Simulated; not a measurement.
# Cd5P4, a composed functional: a self-consistent calculation at fixed positions

Program: an electronic-structure code (development build), plane waves with its own PAW datasets. The cell is a crystal's, with a point defect. It was generated, and needn't be a real material.

## Input

Lengths are in Å, energies in eV and positions fractional. Keys for the starting density, mixing and convergence are left out.

```yaml
crystal:
  lattice:
    - [6.311345, 0.036331, -0.001368]
    - [0.036331, 6.145153, -0.143723]
    - [-0.001368, -0.143723, 5.886593]
  atoms:
    - { symbol: Cd, position: [0.989493, 0.540652, 0.483137] }
    - { symbol: Cd, position: [0.000633, 0.493869, 0.958405] }
    - { symbol: Cd, position: [0.469226, 0.986198, 0.499905] }
    - { symbol: Cd, position: [0.503144, 0.008141, 0.984369] }
    - { symbol: Cd, position: [0.549482, 0.441496, 0.020828] }
    - { symbol: P, position: [0.210393, 0.275697, 0.245166] }
    - { symbol: P, position: [0.246939, 0.761678, 0.734682] }
    - { symbol: P, position: [0.75751, 0.726743, 0.306005] }
    - { symbol: P, position: [0.717271, 0.242507, 0.788284] }
kpoints:
  mp_grid: { grid: [3, 3, 3], shift: [0.0, 0.0, 0.0] }
magnetization:
  spin_polarized: false
scf:
  occupations: { method: fermi_dirac }
  lower_state_search: "off"
hamiltonian:
  pseudopotentials: { kind: paw }
  xc: { exchange: { rpw86: 0.36, b88: 0.64 }, correlation: pbe }
basis:
  ecutwfc: 420
```

## Result

- Free energy: -44461.2688 eV per cell, -4940.1410 eV per atom (its zero depends on the PAW datasets)
- Energy extrapolated to zero smearing: -44461.1881 eV per cell
- Valence electrons: 120
- k-points at the start of the run: 14
- Spin: not polarised

Electrons near each atom are the smooth valence density's integral over a sphere (radii in Å: Cd 1.40, P 1.39). The spheres may overlap, only waves up to 11 Å⁻¹ are summed, and the values aren't ionic charges.

| Atom | Electrons |
|---|---|
| Cd 1 | 19.07 |
| Cd 2 | 18.81 |
| Cd 3 | 18.77 |
| Cd 4 | 18.89 |
| Cd 5 | 19.13 |
| P 6 | 4.34 |
| P 7 | 4.38 |
| P 8 | 4.63 |
| P 9 | 4.99 |

Long-wave Fourier components of the smooth valence density, as its integral over the cell times exp(-iG·r), in electrons:

| h k l | d, Å | Re | Im |
|---|---|---|---|
| 1 0 0 | 6.311 | -16.4 | 3.58 |
| 0 1 0 | 6.139 | -16.9 | -1.99 |
| 0 0 1 | 5.882 | 16.3 | 2.22 |
| 1 1 0 | 4.426 | -47.8 | 0.14 |
| 1 -1 0 | 4.375 | -51.4 | -17.0 |
| 0 1 -1 | 4.352 | -14.6 | -17.3 |
| 1 0 -1 | 4.303 | -16.7 | 5.66 |
| 1 0 1 | 4.303 | -15.2 | 8.47 |
| 0 1 1 | 4.149 | -14.9 | -12.3 |
| 1 1 -1 | 3.597 | 16.0 | -0.90 |
| 1 -1 1 | 3.569 | 9.29 | -17.4 |
| 1 1 1 | 3.480 | 14.8 | 6.48 |
| 1 -1 -1 | 3.455 | 10.6 | 11.3 |
| 2 0 0 | 3.155 | 58.1 | -3.31 |

This state isn't known to be the ground state.
